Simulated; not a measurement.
# Ti4Ca2O8, a composed functional: a self-consistent calculation at fixed positions

Program: an electronic-structure code (development build), plane waves with its own PAW datasets. The cell matches entry 1008153 of the Crystallography Open Database, at 1.010 times its volume per atom.

## Input

Lengths are in Å, energies in eV and positions fractional. Keys for the starting density, mixing and convergence are left out.

```yaml
crystal:
  lattice:
    - [-4.88025134, 0.0, 1.57340066]
    - [0.0, -10.01036031, 0.0]
    - [4.88025134, 0.0, 1.57340066]
  atoms:
    - { symbol: Ti, position: [0.874, 0.935, 0.126] }
    - { symbol: Ti, position: [0.126, 0.065, 0.874] }
    - { symbol: Ti, position: [0.874, 0.565, 0.126] }
    - { symbol: Ti, position: [0.126, 0.435, 0.874] }
    - { symbol: Ca, position: [0.616, 0.75, 0.384] }
    - { symbol: Ca, position: [0.384, 0.25, 0.616] }
    - { symbol: O, position: [0.5, 0.0, 0.5] }
    - { symbol: O, position: [0.5, 0.5, 0.5] }
    - { symbol: O, position: [0.94, 0.75, 0.06] }
    - { symbol: O, position: [0.06, 0.25, 0.94] }
    - { symbol: O, position: [0.764, 0.1, 0.236] }
    - { symbol: O, position: [0.236, 0.9, 0.764] }
    - { symbol: O, position: [0.764, 0.4, 0.236] }
    - { symbol: O, position: [0.236, 0.6, 0.764] }
kpoints:
  mp_grid: { grid: [6, 2, 6], shift: [0.5, 0.0, 0.5] }
magnetization:
  spin_polarized: false
scf:
  occupations: { method: fermi_dirac }
  lower_state_search: "off"
hamiltonian:
  pseudopotentials: { kind: paw }
  xc: { exchange: rpw86, correlation: lda }
basis:
  ecutwfc: 420
```

## Result

- Free energy: -18560.2897 eV per cell, -1325.7350 eV per atom (its zero depends on the PAW datasets)
- Energy extrapolated to zero smearing: -18560.1821 eV per cell
- Valence electrons: 116
- k-points at the start of the run: 24
- Spin: not polarised

Electrons near each atom are the smooth valence density's integral over a sphere (radii in Å: Ti 1.40, Ca 1.40, O 0.95). The spheres may overlap, only waves up to 11 Å⁻¹ are summed, and the values aren't ionic charges.

| Atom | Electrons |
|---|---|
| Ti 1 | 11.57 |
| Ti 2 | 11.57 |
| Ti 3 | 11.57 |
| Ti 4 | 11.57 |
| Ca 5 | 8.63 |
| Ca 6 | 8.63 |
| O 7 | 5.79 |
| O 8 | 5.79 |
| O 9 | 5.80 |
| O 10 | 5.80 |
| O 11 | 5.81 |
| O 12 | 5.81 |
| O 13 | 5.81 |
| O 14 | 5.81 |

Long-wave Fourier components of the smooth valence density, as its integral over the cell times exp(-iG·r), in electrons:

| h k l | d, Å | Re | Im |
|---|---|---|---|
| 0 2 0 | 5.005 | 17.6 | 0.00 |
| 1 0 -1 | 4.880 | -1.42 | 0.00 |
| 1 1 -1 | 4.387 | -5.20 | 0.00 |
| 1 -1 -1 | 4.387 | 5.20 | 0.00 |
| 1 2 -1 | 3.494 | -5.01 | 0.00 |
| 1 -2 -1 | 3.494 | -5.01 | 0.00 |
| 1 0 0 | 2.995 | 13.1 | 0.00 |
| 0 0 1 | 2.995 | 13.1 | 0.00 |
| 1 1 0 | 2.869 | -7.99 | 0.00 |
| 1 -1 0 | 2.869 | 7.99 | 0.00 |
| 0 1 1 | 2.869 | 7.99 | 0.00 |
| 0 1 -1 | 2.869 | -7.99 | 0.00 |
| 1 3 -1 | 2.755 | -27.2 | 0.00 |
| 1 -3 -1 | 2.755 | 27.2 | 0.00 |

This state isn't known to be the ground state.
